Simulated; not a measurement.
# ScOs5, r2SCAN: a self-consistent calculation at fixed positions

Program: an electronic-structure code (development build), plane waves with its own PAW datasets. The cell is a known structure type with other elements put in, then strained and with its atoms displaced. It was generated, and needn't be a real material.

## Input

Lengths are in Å, energies in eV and positions fractional. Keys for the starting density, mixing and convergence are left out.

```yaml
crystal:
  lattice:
    - [2.488813, 4.316282, 0.002042]
    - [-2.491331, 4.317736, 0.001996]
    - [3.6e-05, 0.001849, 3.953755]
  atoms:
    - { symbol: Sc, position: [0.996509, 0.004864, 0.997479] }
    - { symbol: Os, position: [0.503855, 0.498965, 0.506736] }
    - { symbol: Os, position: [0.507486, 0.997865, 0.506613] }
    - { symbol: Os, position: [0.013553, 0.488086, 0.490869] }
    - { symbol: Os, position: [0.334715, 0.327227, 0.997988] }
    - { symbol: Os, position: [0.668758, 0.660347, 0.995074] }
kpoints:
  mp_grid: { grid: [4, 4, 5], shift: [0.5, 0.0, 0.0] }
magnetization:
  spin_polarized: false
scf:
  occupations: { method: fermi_dirac }
  lower_state_search: "off"
hamiltonian:
  pseudopotentials: { kind: paw }
  xc: r2scan
basis:
  ecutwfc: 500
```

## Result

- Free energy: -59123.5609 eV per cell, -9853.9268 eV per atom (its zero depends on the PAW datasets)
- Energy extrapolated to zero smearing: -59123.4531 eV per cell
- Valence electrons: 91
- k-points at the start of the run: 40
- Spin: not polarised

Electrons near each atom are the smooth valence density's integral over a sphere (radii in Å: Sc 1.40, Os 1.40). The spheres may overlap, only waves up to 11 Å⁻¹ are summed, and the values aren't ionic charges.

| Atom | Electrons |
|---|---|
| Sc 1 | 9.70 |
| Os 2 | 15.90 |
| Os 3 | 15.90 |
| Os 4 | 15.90 |
| Os 5 | 15.84 |
| Os 6 | 15.78 |

Long-wave Fourier components of the smooth valence density, as its integral over the cell times exp(-iG·r), in electrons:

| h k l | d, Å | Re | Im |
|---|---|---|---|
| 1 1 0 | 4.317 | -15.9 | -0.09 |
| 0 1 0 | 4.315 | -15.8 | -1.55 |
| 1 0 0 | 4.313 | -15.8 | 0.14 |
| 0 0 1 | 3.954 | -3.62 | 0.93 |
| 1 1 1 | 2.917 | 6.25 | -0.12 |
| 0 1 1 | 2.916 | 5.92 | 0.46 |
| 1 0 1 | 2.915 | 5.98 | -0.99 |
| 0 1 -1 | 2.914 | 6.26 | -0.34 |
| 1 1 -1 | 2.914 | 5.95 | -0.96 |
| 1 0 -1 | 2.914 | 6.41 | 1.72 |
| 1 2 0 | 2.493 | 12.4 | 1.49 |
| 2 1 0 | 2.491 | 12.5 | 0.77 |
| 1 -1 0 | 2.490 | 12.6 | 0.95 |
| 2 2 0 | 2.159 | 16.2 | -1.14 |

This state isn't known to be the ground state.
